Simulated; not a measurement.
# CuFe2B2, PBE: a self-consistent calculation at fixed positions

Program: an electronic-structure code (development build), plane waves with its own PAW datasets. The cell is a known structure type with other elements put in, then strained and with its atoms displaced. It was generated, and needn't be a real material.

## Input

Lengths are in Å, energies in eV and positions fractional. Keys for the starting density, mixing and convergence are left out.

```yaml
crystal:
  lattice:
    - [-0.037284, 3.222406, -0.060709]
    - [3.223345, -0.037284, 0.126305]
    - [1.424226, 1.673697, -4.554366]
  atoms:
    - { symbol: Cu, position: [0.992243, 0.963374, 0.016918], spin: 1, spin_axis: [1.0, 0.0, 0.0] }
    - { symbol: Fe, position: [0.754784, 0.23684, 0.492197], spin: 4, spin_axis: [-0.5, 0.86602, 0.0] }
    - { symbol: Fe, position: [0.26929, 0.812303, 0.490908], spin: 4, spin_axis: [-0.49999, -0.86603, 0.0] }
    - { symbol: B, position: [0.396192, 0.340118, 0.242449] }
    - { symbol: B, position: [0.582572, 0.626762, 0.766755] }
kpoints:
  mp_grid: { grid: [6, 6, 4], shift: [0.0, 0.0, 0.5] }
magnetization:
  noncollinear: true
  spin_orbit: false
scf:
  occupations: { method: fermi_dirac }
hamiltonian:
  pseudopotentials: { kind: paw }
  xc: pbe
basis:
  ecutwfc: 420
```

## Result

- Free energy: -15895.9479 eV per cell, -3179.1896 eV per atom (its zero depends on the PAW datasets)
- Energy extrapolated to zero smearing: -15895.8975 eV per cell
- Valence electrons: 57
- k-points at the start of the run: 72
- Spin: spinor wavefunctions
- Total spin moment of the cell: about (-2.3, 0.1, 0.0) μB

Electrons near each atom are the smooth valence density's integral over a sphere (radii in Å: Cu 1.40, Fe 1.40, B 1.15). The spheres may overlap, only waves up to 11 Å⁻¹ are summed, and the values aren't ionic charges. The spin moments are the program's own, under a smooth weight round each atom that overlaps its neighbours', so an atom can show some of a neighbour's spin and they needn't add up to the total.

| Atom | Electrons | Spin moment (x, y, z), μB |
|---|---|---|
| Cu 1 | 18.57 | 0.00, 0.00, 0.00 |
| Fe 2 | 17.10 | -1.26, 0.07, 0.00 |
| Fe 3 | 17.19 | -1.20, 0.06, 0.00 |
| B 4 | 3.31 | -0.13, 0.01, 0.00 |
| B 5 | 3.00 | -0.06, 0.00, 0.00 |

Long-wave Fourier components of the smooth valence density, as its integral over the cell times exp(-iG·r), in electrons:

| h k l | d, Å | Re | Im |
|---|---|---|---|
| 0 0 1 | 4.575 | -10.4 | -3.25 |
| 0 1 0 | 3.108 | 18.1 | 2.31 |
| 1 0 1 | 3.072 | 13.9 | -0.92 |
| 1 0 0 | 3.005 | 11.2 | 0.62 |
| 0 1 1 | 2.965 | 6.85 | 2.15 |
| 0 1 -1 | 2.301 | 8.62 | 5.29 |
| 1 -1 0 | 2.300 | -4.78 | -3.83 |
| 0 0 2 | 2.287 | 29.5 | -0.53 |
| 1 0 2 | 2.254 | 12.7 | -2.02 |
| 1 1 1 | 2.252 | -4.02 | 5.55 |
| 1 0 -1 | 2.176 | 13.7 | 1.82 |
| 0 1 2 | 2.134 | 16.8 | 0.11 |
| 1 -1 1 | 2.123 | 28.2 | -1.08 |
| 1 1 0 | 2.043 | 27.0 | -0.55 |

This state isn't known to be the ground state.
